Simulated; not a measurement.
# Ba2Ge4, revPBE: a self-consistent calculation at fixed positions

Program: an electronic-structure code (development build), plane waves with its own PAW datasets. The cell is a known structure type with other elements put in, then strained and with its atoms displaced. It was generated, and needn't be a real material.

## Input

Lengths are in Å, energies in eV and positions fractional. Keys for the starting density, mixing and convergence are left out.

```yaml
crystal:
  lattice:
    - [4.761936, 0.071232, 0.03539]
    - [0.059948, 3.945321, -0.008452]
    - [-1.674596, -0.043919, 8.660942]
  atoms:
    - { symbol: Ba, position: [0.385057, 0.262564, 0.291154] }
    - { symbol: Ba, position: [0.638225, 0.701198, 0.711478] }
    - { symbol: Ge, position: [0.817762, 0.245689, 0.002064] }
    - { symbol: Ge, position: [0.194752, 0.759169, 0.962737] }
    - { symbol: Ge, position: [0.004448, 0.238398, 0.624131] }
    - { symbol: Ge, position: [0.980886, 0.795861, 0.411002] }
kpoints:
  mp_grid: { grid: [4, 5, 2], shift: [0.0, 0.5, 0.5] }
magnetization:
  spin_polarized: false
scf:
  occupations: { method: fermi_dirac }
  lower_state_search: "off"
hamiltonian:
  pseudopotentials: { kind: paw }
  xc: revpbe
basis:
  ecutwfc: 420
```

## Result

- Free energy: -29108.6782 eV per cell, -4851.4464 eV per atom (its zero depends on the PAW datasets)
- Energy extrapolated to zero smearing: -29108.5873 eV per cell
- Valence electrons: 76
- k-points at the start of the run: 20
- Spin: not polarised

Electrons near each atom are the smooth valence density's integral over a sphere (radii in Å: Ba 1.40, Ge 1.40). The spheres may overlap, only waves up to 11 Å⁻¹ are summed, and the values aren't ionic charges.

| Atom | Electrons |
|---|---|
| Ba 1 | 7.45 |
| Ba 2 | 7.57 |
| Ge 3 | 12.69 |
| Ge 4 | 12.67 |
| Ge 5 | 12.93 |
| Ge 6 | 12.87 |

Long-wave Fourier components of the smooth valence density, as its integral over the cell times exp(-iG·r), in electrons:

| h k l | d, Å | Re | Im |
|---|---|---|---|
| 0 0 1 | 8.673 | 1.22 | 5.26 |
| 1 0 0 | 4.681 | 23.9 | 1.43 |
| 1 0 -1 | 4.474 | -2.87 | -4.52 |
| 0 0 2 | 4.337 | 16.8 | 3.89 |
| 0 1 0 | 3.944 | 2.95 | -0.59 |
| 1 0 1 | 3.837 | -10.7 | 2.16 |
| 0 1 -1 | 3.596 | -3.46 | 0.62 |
| 0 1 1 | 3.584 | -0.15 | -3.26 |
| 1 0 -2 | 3.517 | 11.2 | 0.76 |
| 1 1 0 | 3.060 | 16.4 | -1.30 |
| 1 1 -1 | 3.003 | 0.44 | -3.97 |
| 1 -1 0 | 2.974 | -7.16 | 0.11 |
| 1 0 2 | 2.926 | 20.2 | 0.92 |
| 0 1 -2 | 2.924 | 22.2 | 0.62 |

This state isn't known to be the ground state.
